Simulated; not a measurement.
# PbF3Cs, BLYP: a self-consistent calculation at fixed positions

Program: an electronic-structure code (development build), plane waves with its own PAW datasets. The cell is strained, with displaced atoms. It was generated, and needn't be a real material.

## Input

Lengths are in Å, energies in eV and positions fractional. Keys for the starting density, mixing and convergence are left out.

```yaml
crystal:
  lattice:
    - [4.962075, -0.002647, 0.001609]
    - [-0.002647, 4.897196, 0.010396]
    - [0.001609, 0.010396, 4.666329]
  atoms:
    - { symbol: Pb, position: [0.996808, 0.997603, 0.995427] }
    - { symbol: F, position: [0.497277, 0.024448, 2.5e-05] }
    - { symbol: F, position: [0.010382, 0.48667, 0.003775] }
    - { symbol: F, position: [0.999313, 0.996868, 0.511031] }
    - { symbol: Cs, position: [0.493362, 0.494615, 0.504447] }
kpoints:
  mp_grid: { grid: [4, 4, 4], shift: [0.0, 0.5, 0.5] }
magnetization:
  spin_polarized: false
scf:
  occupations: { method: fermi_dirac, width: 0.0899 }
  lower_state_search: "off"
hamiltonian:
  pseudopotentials: { kind: paw }
  xc: blyp
basis:
  ecutwfc: 420
```

## Result

- Free energy: -20061.0100 eV per cell, -4012.2020 eV per atom (its zero depends on the PAW datasets)
- Energy extrapolated to zero smearing: -20061.0100 eV per cell
- Valence electrons: 44
- k-points at the start of the run: 32
- Spin: not polarised

Electrons near each atom are the smooth valence density's integral over a sphere (radii in Å: Pb 1.40, F 0.96, Cs 1.40). The spheres may overlap, only waves up to 11 Å⁻¹ are summed, and the values aren't ionic charges.

| Atom | Electrons |
|---|---|
| Pb 1 | 11.85 |
| F 2 | 6.66 |
| F 3 | 6.67 |
| F 4 | 6.70 |
| Cs 5 | 6.67 |

Long-wave Fourier components of the smooth valence density, as the integral over the cell of the density times exp(-iG·r), in electrons:

| h k l | d, Å | Re | Im |
|---|---|---|---|
| 1 0 0 | 4.962 | 11.4 | -0.54 |
| 0 1 0 | 4.897 | 11.3 | -1.45 |
| 0 0 1 | 4.666 | 11.3 | 0.72 |
| 1 -1 0 | 3.487 | 6.60 | -0.16 |
| 1 1 0 | 3.484 | 6.47 | 1.46 |
| 1 0 1 | 3.401 | 6.20 | 0.20 |
| 1 0 -1 | 3.398 | 6.21 | -0.57 |
| 0 1 1 | 3.386 | 6.12 | -0.58 |
| 0 1 -1 | 3.371 | 6.11 | -1.91 |
| 1 -1 -1 | 2.797 | -11.5 | -0.79 |
| 1 1 1 | 2.796 | -11.5 | 1.33 |
| 1 -1 1 | 2.790 | -11.4 | 0.72 |
| 1 1 -1 | 2.787 | -11.5 | -0.18 |
| 2 0 0 | 2.481 | 22.5 | -0.03 |

This state isn't known to be the ground state.
